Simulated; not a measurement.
# Sr2In2S4O2, a composed functional: a self-consistent calculation at fixed positions

Program: an electronic-structure code (development build), plane waves with its own PAW datasets. The cell is a known structure type with other elements put in, at an estimated volume, with no exact symmetry. It was generated, and needn't be a real material.

## Input

Lengths are in Å, energies in eV and positions fractional. Keys for the starting density, mixing and convergence are left out.

```yaml
crystal:
  lattice:
    - [4.21402704, -0.00895134, 0.0172971]
    - [-0.00895438, 4.04489778, -0.02927941]
    - [0.05515885, -0.09333602, 13.59878011]
  atoms:
    - { symbol: Sr, position: [0.272137, 0.263872, 0.100766] }
    - { symbol: Sr, position: [0.711939, 0.754083, 0.917383] }
    - { symbol: In, position: [0.202187, 0.278949, 0.598232] }
    - { symbol: In, position: [0.796244, 0.75314, 0.384446] }
    - { symbol: S, position: [0.194689, 0.224857, 0.397552] }
    - { symbol: S, position: [0.721134, 0.809746, 0.587265] }
    - { symbol: S, position: [0.312352, 0.274315, 0.79516] }
    - { symbol: S, position: [0.704431, 0.798357, 0.197784] }
    - { symbol: O, position: [0.701075, 0.221635, 0.992383] }
    - { symbol: O, position: [0.280442, 0.767048, 0.989667] }
kpoints:
  mp_grid: { grid: [4, 5, 2], shift: [0.5, 0.0, 0.0] }
magnetization:
  spin_polarized: false
scf:
  occupations: { method: methfessel_paxton, width: 0.0253 }
  lower_state_search: "off"
hamiltonian:
  pseudopotentials: { kind: paw }
  xc:
    exchange: { pbe: { weight: 1.0, kappa: 0.812, mu: 0.2372 } }
    correlation: lyp
basis:
  ecutwfc: 420
```

## Result

- Free energy: -23096.6366 eV per cell, -2309.6637 eV per atom (its zero depends on the PAW datasets)
- Energy extrapolated to zero smearing: -23096.6365 eV per cell
- Valence electrons: 82
- k-points at the start of the run: 20
- Spin: not polarised

Electrons near each atom are the smooth valence density's integral over a sphere (radii in Å: Sr 1.40, In 1.40, S 1.32, O 0.95). The spheres may overlap, only waves up to 11 Å⁻¹ are summed, and the values aren't ionic charges.

| Atom | Electrons |
|---|---|
| Sr 1 | 8.10 |
| Sr 2 | 8.44 |
| In 3 | 11.21 |
| In 4 | 11.31 |
| S 5 | 5.26 |
| S 6 | 5.19 |
| S 7 | 5.03 |
| S 8 | 5.21 |
| O 9 | 5.57 |
| O 10 | 5.57 |

Long-wave Fourier components of the smooth valence density, as its integral over the cell times exp(-iG·r), in electrons:

| h k l | d, Å | Re | Im |
|---|---|---|---|
| 0 0 1 | 13.597 | 2.21 | -1.67 |
| 0 0 2 | 6.799 | 18.5 | 1.11 |
| 0 0 3 | 4.532 | 11.9 | 3.46 |
| 1 0 0 | 4.214 | -1.53 | 0.23 |
| 0 1 0 | 4.045 | 2.23 | 0.00 |
| 1 0 1 | 4.034 | -2.77 | -1.43 |
| 1 0 -1 | 4.016 | -17.2 | 2.65 |
| 0 1 -1 | 3.892 | -6.46 | 2.99 |
| 0 1 1 | 3.862 | 8.26 | -0.73 |
| 1 0 2 | 3.595 | -16.3 | 0.94 |
| 1 0 -2 | 3.569 | 15.8 | -1.03 |
| 0 1 -2 | 3.498 | 18.1 | -0.75 |
| 0 1 2 | 3.455 | -15.6 | 1.02 |
| 0 0 4 | 3.399 | -14.3 | 0.07 |

This state isn't known to be the ground state.
